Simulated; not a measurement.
# NiAgO2, HSE06: a self-consistent calculation at fixed positions

Program: an electronic-structure code (development build), plane waves with its own PAW datasets. The cell is strained, with displaced atoms. It was generated, and needn't be a real material.

## Input

Lengths are in Å, energies in eV and positions fractional. Keys for the starting density, mixing and convergence are left out.

```yaml
crystal:
  lattice:
    - [2.957843, 0.00438, -0.016942]
    - [-1.475128, 2.577728, 0.01871]
    - [-0.037827, -1.69531, 6.209217]
  atoms:
    - { symbol: Ni, position: [0.474259, 0.000234, 0.512926], spin: 2.0 }
    - { symbol: Ag, position: [0.995202, 0.98708, 0.024608], spin: 0.0 }
    - { symbol: O, position: [0.072058, 0.17559, 0.316635], spin: 0.0 }
    - { symbol: O, position: [0.92104, 0.768499, 0.652395], spin: 0.0 }
kpoints:
  mp_grid: { grid: [7, 7, 3], shift: [0, 0, 0] }
magnetization:
  spin_polarized: true
scf:
  occupations: { method: fermi_dirac }
hamiltonian:
  pseudopotentials: { kind: paw }
  xc: hse06
basis:
  ecutwfc: 420
```

## Result

- Free energy: -14562.5871 eV per cell, -3640.6468 eV per atom (its zero depends on the PAW datasets)
- Energy extrapolated to zero smearing: -14562.5802 eV per cell
- Valence electrons: 49
- k-points at the start of the run: 74
- Spin: collinear
- Total spin moment of the cell: about 1.0 μB

Electrons near each atom are the smooth valence density's integral over a sphere (radii in Å: Ni 1.38, Ag 1.40, O 0.95). The spheres may overlap, only waves up to 11 Å⁻¹ are summed, and the values aren't ionic charges. The spin moments are the program's own, from other spheres that don't overlap.

| Atom | Electrons | Spin moment, μB |
|---|---|---|
| Ni 1 | 18.14 | 1.12 |
| Ag 2 | 18.38 | -0.07 |
| O 3 | 5.73 | -0.09 |
| O 4 | 5.72 | -0.01 |

Long-wave Fourier components of the smooth valence density, as its integral over the cell times exp(-iG·r), in electrons:

| h k l | d, Å | Re | Im |
|---|---|---|---|
| 0 0 1 | 6.216 | -5.22 | -1.83 |
| 0 0 2 | 3.108 | 21.2 | -7.04 |
| 0 1 -1 | 2.553 | 3.84 | 1.99 |
| 1 -1 0 | 2.544 | 4.21 | -3.42 |
| 1 0 0 | 2.543 | 5.84 | -1.48 |
| 0 1 0 | 2.491 | 25.1 | 1.26 |
| 1 0 -1 | 2.481 | 22.0 | 4.87 |
| 1 -1 1 | 2.462 | 24.6 | -1.30 |
| 1 -1 -1 | 2.259 | 14.2 | 5.48 |
| 0 1 -2 | 2.250 | 13.5 | 5.66 |
| 1 0 1 | 2.245 | 15.2 | -0.95 |
| 0 1 1 | 2.130 | -7.89 | -1.45 |
| 1 0 -2 | 2.122 | -7.27 | 0.49 |
| 1 -1 2 | 2.099 | -8.65 | -3.41 |

This state isn't known to be the ground state.
